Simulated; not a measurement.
# Ru4S8, LDA: a self-consistent calculation at fixed positions

Program: an electronic-structure code (development build), plane waves with its own PAW datasets. The cell is a known structure type with other elements put in, then strained and with its atoms displaced. It was generated, and needn't be a real material.

## Input

Lengths are in Å, energies in eV and positions fractional. Keys for the starting density, mixing and convergence are left out.

```yaml
crystal:
  lattice:
    - [5.473243, -0.04007, -0.017323]
    - [-0.04007, 5.465575, -0.032544]
    - [-0.017323, -0.032544, 5.440312]
  atoms:
    - { symbol: Ru, position: [0.024532, 0.999505, 0.993117] }
    - { symbol: Ru, position: [0.502241, 0.995158, 0.482135] }
    - { symbol: Ru, position: [0.521429, 0.438933, 0.971791] }
    - { symbol: Ru, position: [0.993941, 0.481713, 0.517477] }
    - { symbol: S, position: [0.595664, 0.649429, 0.609399] }
    - { symbol: S, position: [0.837933, 0.392004, 0.138593] }
    - { symbol: S, position: [0.139779, 0.885284, 0.402718] }
    - { symbol: S, position: [0.373832, 0.059526, 0.84991] }
    - { symbol: S, position: [0.386576, 0.391078, 0.337909] }
    - { symbol: S, position: [0.116911, 0.65978, 0.874221] }
    - { symbol: S, position: [0.88786, 0.098253, 0.601661] }
    - { symbol: S, position: [0.598895, 0.873792, 0.139238] }
kpoints:
  mp_grid: { grid: [4, 4, 4], shift: [0.5, 0.0, 0.0] }
magnetization:
  spin_polarized: false
scf:
  occupations: { method: gaussian, width: 0.0405 }
  lower_state_search: "off"
hamiltonian:
  pseudopotentials: { kind: paw }
  xc: lda
basis:
  ecutwfc: 420
```

## Result

- Free energy: -29991.0205 eV per cell, -2499.2517 eV per atom (its zero depends on the PAW datasets)
- Energy extrapolated to zero smearing: -29991.0196 eV per cell
- Valence electrons: 112
- k-points at the start of the run: 32
- Spin: not polarised

Electrons near each atom are the smooth valence density's integral over a sphere (radii in Å: Ru 1.40, S 1.32). The spheres may overlap, only waves up to 11 Å⁻¹ are summed, and the values aren't ionic charges.

| Atom | Electrons |
|---|---|
| Ru 1 | 16.00 |
| Ru 2 | 16.60 |
| Ru 3 | 16.05 |
| Ru 4 | 15.70 |
| S 5 | 5.84 |
| S 6 | 6.04 |
| S 7 | 5.93 |
| S 8 | 6.13 |
| S 9 | 5.72 |
| S 10 | 5.92 |
| S 11 | 5.90 |
| S 12 | 5.83 |

Long-wave Fourier components of the smooth valence density, as its integral over the cell times exp(-iG·r), in electrons:

| h k l | d, Å | Re | Im |
|---|---|---|---|
| 1 0 0 | 5.473 | -1.94 | -0.27 |
| 0 1 0 | 5.465 | 3.37 | -2.44 |
| 0 0 1 | 5.440 | -1.53 | 1.98 |
| 1 -1 0 | 3.896 | -2.79 | -6.99 |
| 0 1 -1 | 3.879 | 0.98 | -1.81 |
| 1 0 -1 | 3.871 | -1.68 | -3.16 |
| 1 0 1 | 3.846 | 0.82 | 1.80 |
| 1 1 0 | 3.839 | 1.64 | -3.20 |
| 0 1 1 | 3.833 | -1.13 | -4.28 |
| 1 -1 1 | 3.173 | 31.5 | -8.01 |
| 1 -1 -1 | 3.161 | 29.1 | -10.6 |
| 1 1 -1 | 3.156 | 32.2 | 0.71 |
| 1 1 1 | 3.118 | 31.9 | 4.75 |
| 2 0 0 | 2.736 | 35.6 | -4.64 |

This state isn't known to be the ground state.
